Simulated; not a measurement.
# Ni2F4, PBE +U: a self-consistent calculation at fixed positions

Program: an electronic-structure code (development build), plane waves with its own PAW datasets. The cell is a known structure type with other elements put in, at an estimated volume. It was generated, and needn't be a real material.

## Input

Lengths are in Å, energies in eV and positions fractional. Keys for the starting density, mixing and convergence are left out.

```yaml
crystal:
  lattice:
    - [4.59355509, 0.0, 0.0]
    - [0.0, 4.59355509, 0.0]
    - [0.0, 0.0, 3.01958114]
  atoms:
    - { symbol: Ni, position: [0.0, 0.0, 0.0], spin: 2.0 }
    - { symbol: Ni, position: [0.5, 0.5, 0.5], spin: -2.0 }
    - { symbol: F, position: [0.304, 0.304, 0.0] }
    - { symbol: F, position: [0.696, 0.696, 0.0] }
    - { symbol: F, position: [0.804, 0.196, 0.5] }
    - { symbol: F, position: [0.196, 0.804, 0.5] }
kpoints:
  mp_grid: { grid: [4, 4, 6], shift: [0.0, 0.0, 0.5] }
magnetization:
  spin_polarized: true
scf:
  occupations: { method: fermi_dirac, width: 0.0184 }
hamiltonian:
  pseudopotentials: { kind: paw }
  xc: pbe
  hubbard:
    sites: [{ species: Ni, l: d, u_eff: 3.92 }]
    projectors: all-electron-ortho-atomic
basis:
  ecutwfc: 420
```

## Result

- Free energy: -14910.8037 eV per cell, -2485.1339 eV per atom (its zero depends on the PAW datasets)
- Energy extrapolated to zero smearing: -14910.8037 eV per cell
- Valence electrons: 64
- k-points at the start of the run: 21
- Spin: collinear
- Total spin moment of the cell: about 0.0 μB

Electrons near each atom are the smooth valence density's integral over a sphere (radii in Å: Ni 1.38, F 0.96). The spheres may overlap, only waves up to 11 Å⁻¹ are summed, and the values aren't ionic charges. The spin moments are the program's own, from other spheres that don't overlap.

| Atom | Electrons | Spin moment, μB |
|---|---|---|
| Ni 1 | 17.82 | 1.70 |
| Ni 2 | 17.82 | -1.70 |
| F 3 | 6.76 | -0.03 |
| F 4 | 6.76 | -0.03 |
| F 5 | 6.76 | 0.03 |
| F 6 | 6.76 | 0.03 |

Long-wave Fourier components of the smooth valence density, as its integral over the cell times exp(-iG·r), in electrons:

| h k l | d, Å | Re | Im |
|---|---|---|---|
| 1 1 0 | 3.248 | 30.2 | 0.00 |
| 1 -1 0 | 3.248 | 30.2 | 0.00 |
| 0 1 1 | 2.523 | 18.0 | 0.00 |
| 0 1 -1 | 2.523 | 18.0 | 0.00 |
| 1 0 1 | 2.523 | 18.0 | 0.00 |
| 1 0 -1 | 2.523 | 18.0 | 0.00 |
| 0 2 0 | 2.297 | 9.06 | 0.00 |
| 2 0 0 | 2.297 | 9.06 | 0.00 |
| 1 1 1 | 2.212 | -15.7 | 0.00 |
| 1 1 -1 | 2.212 | -15.7 | 0.00 |
| 1 -1 1 | 2.212 | 15.7 | 0.00 |
| 1 -1 -1 | 2.212 | 15.7 | 0.00 |
| 1 2 0 | 2.054 | 9.73 | 0.00 |
| 1 -2 0 | 2.054 | -9.73 | 0.00 |

This state isn't known to be the ground state.
